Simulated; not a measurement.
# MoI, a composed functional: a self-consistent calculation at fixed positions

Program: an electronic-structure code (development build), plane waves with its own PAW datasets. The cell is a known structure type with other elements put in, at an estimated volume. It was generated, and needn't be a real material.

## Input

Lengths are in Å, energies in eV and positions fractional. Keys for the starting density, mixing and convergence are left out.

```yaml
crystal:
  lattice:
    - [0.0, 3.05441797, 3.05441797]
    - [3.05441797, 0.0, 3.05441797]
    - [3.05441797, 3.05441797, 0.0]
  atoms:
    - { symbol: Mo, position: [0.25, 0.25, 0.25] }
    - { symbol: I, position: [0.0, 0.0, 0.0] }
kpoints:
  mp_grid: { grid: [3, 3, 3], shift: [0, 0, 0] }
magnetization:
  spin_polarized: false
scf:
  occupations: { method: fermi_dirac, width: 0.0214 }
hamiltonian:
  pseudopotentials: { kind: paw }
  xc:
    exchange: pbe
    correlation: pbe
    exx: [{ coeff: 0.32, omega: 1.182 }, { coeff: 0.125 }]
basis:
  ecutwfc: 420
```

## Result

The hybrid ran on the mesh above. Its free energy and density were then corrected to a 5×5×5 mesh, by adding the change that a PBE run showed between the two meshes.

- Free energy: -12473.2689 eV per cell, -6236.6345 eV per atom (its zero depends on the PAW datasets)
- Valence electrons: 31
- k-points at the start of the run: 4
- Spin: not polarised

Electrons near each atom are the smooth valence density's integral over a sphere (radii in Å: Mo 1.40, I 1.40). The spheres may overlap, only waves up to 11 Å⁻¹ are summed, and the values aren't ionic charges.

| Atom | Electrons |
|---|---|
| Mo 1 | 12.67 |
| I 2 | 15.30 |

Long-wave Fourier components of the smooth valence density, as its integral over the cell times exp(-iG·r), in electrons:

| h k l | d, Å | Re | Im |
|---|---|---|---|
| 0 0 1 | 3.527 | 11.4 | -8.96 |
| 0 1 0 | 3.527 | 11.4 | -8.96 |
| 1 0 0 | 3.527 | 11.4 | -8.96 |
| 1 1 1 | 3.527 | 11.4 | 8.96 |
| 0 1 1 | 3.054 | 2.28 | 0.00 |
| 1 0 1 | 3.054 | 2.28 | 0.00 |
| 1 1 0 | 3.054 | 2.28 | 0.00 |
| 0 1 -1 | 2.160 | 12.1 | 0.00 |
| 1 0 -1 | 2.160 | 12.1 | 0.00 |
| 1 1 2 | 2.160 | 12.1 | 0.00 |
| 1 -1 0 | 2.160 | 12.1 | 0.00 |
| 1 2 1 | 2.160 | 12.1 | 0.00 |
| 2 1 1 | 2.160 | 12.1 | 0.00 |
| 0 1 2 | 1.842 | 5.71 | 3.74 |

This state isn't known to be the ground state.
